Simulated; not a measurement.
# Pd2Ag2Au8, a composed functional: a self-consistent calculation at fixed positions

Program: an electronic-structure code (development build), plane waves with its own PAW datasets. The cell is a known structure type with other elements put in, at an estimated volume. It was generated, and needn't be a real material.

## Input

Lengths are in Å, energies in eV and positions fractional. Keys for the starting density, mixing and convergence are left out.

```yaml
crystal:
  lattice:
    - [-2.680511, 0.0, 7.241273]
    - [0.0, 3.900984, 0.0]
    - [-7.796741, 0.0, 0.0]
  atoms:
    - { symbol: Pd, position: [0.0, 0.0, 0.0] }
    - { symbol: Pd, position: [0.5, 0.0, 0.5] }
    - { symbol: Ag, position: [0.25, 0.5182, 0.25] }
    - { symbol: Ag, position: [0.75, 0.4818, 0.75] }
    - { symbol: Au, position: [0.0003, 0.0278, 0.7011] }
    - { symbol: Au, position: [0.4997, 0.0278, 0.7989] }
    - { symbol: Au, position: [0.9997, 0.9722, 0.2989] }
    - { symbol: Au, position: [0.5003, 0.9722, 0.2011] }
    - { symbol: Au, position: [0.2366, 0.4045, 0.9545] }
    - { symbol: Au, position: [0.2634, 0.4045, 0.5455] }
    - { symbol: Au, position: [0.7634, 0.5955, 0.0455] }
    - { symbol: Au, position: [0.7366, 0.5955, 0.4545] }
kpoints:
  mp_grid: { grid: [3, 5, 3], shift: [0.0, 0.0, 0.5] }
magnetization:
  spin_polarized: false
scf:
  occupations: { method: fermi_dirac }
  lower_state_search: "off"
hamiltonian:
  pseudopotentials: { kind: paw }
  xc: { exchange: { pbe: 0.46, rpw86: 0.54 }, correlation: lyp }
basis:
  ecutwfc: 420
```

## Result

- Free energy: -134624.0950 eV per cell, -11218.6746 eV per atom (its zero depends on the PAW datasets)
- Energy extrapolated to zero smearing: -134623.9931 eV per cell
- Valence electrons: 226
- k-points at the start of the run: 15
- Spin: not polarised

Electrons near each atom are the smooth valence density's integral over a sphere (radii in Å: Pd 1.40, Ag 1.40, Au 1.40). The spheres may overlap, only waves up to 11 Å⁻¹ are summed, and the values aren't ionic charges.

| Atom | Electrons |
|---|---|
| Pd 1 | 17.98 |
| Pd 2 | 17.98 |
| Ag 3 | 18.56 |
| Ag 4 | 18.56 |
| Au 5 | 18.10 |
| Au 6 | 18.10 |
| Au 7 | 18.10 |
| Au 8 | 18.10 |
| Au 9 | 18.16 |
| Au 10 | 18.16 |
| Au 11 | 18.16 |
| Au 12 | 18.16 |

Long-wave Fourier components of the smooth valence density, as its integral over the cell times exp(-iG·r), in electrons:

| h k l | d, Å | Re | Im |
|---|---|---|---|
| 1 0 1 | 6.368 | 2.22 | 0.00 |
| 1 0 -1 | 4.433 | 29.9 | 0.00 |
| 0 1 0 | 3.901 | 7.29 | 0.00 |
| 0 0 2 | 3.656 | -0.63 | 0.00 |
| 2 0 0 | 3.621 | -1.18 | 0.00 |
| 0 1 1 | 3.442 | 20.1 | 0.00 |
| 0 1 -1 | 3.442 | -20.1 | 0.00 |
| 1 1 0 | 3.434 | -26.2 | 0.00 |
| 1 -1 0 | 3.434 | 26.2 | 0.00 |
| 1 1 1 | 3.326 | 21.7 | 0.00 |
| 1 -1 1 | 3.326 | 21.7 | 0.00 |
| 2 0 2 | 3.184 | -26.0 | 0.00 |
| 1 1 -1 | 2.929 | -7.95 | 0.00 |
| 1 -1 -1 | 2.929 | -7.95 | 0.00 |

This state isn't known to be the ground state.
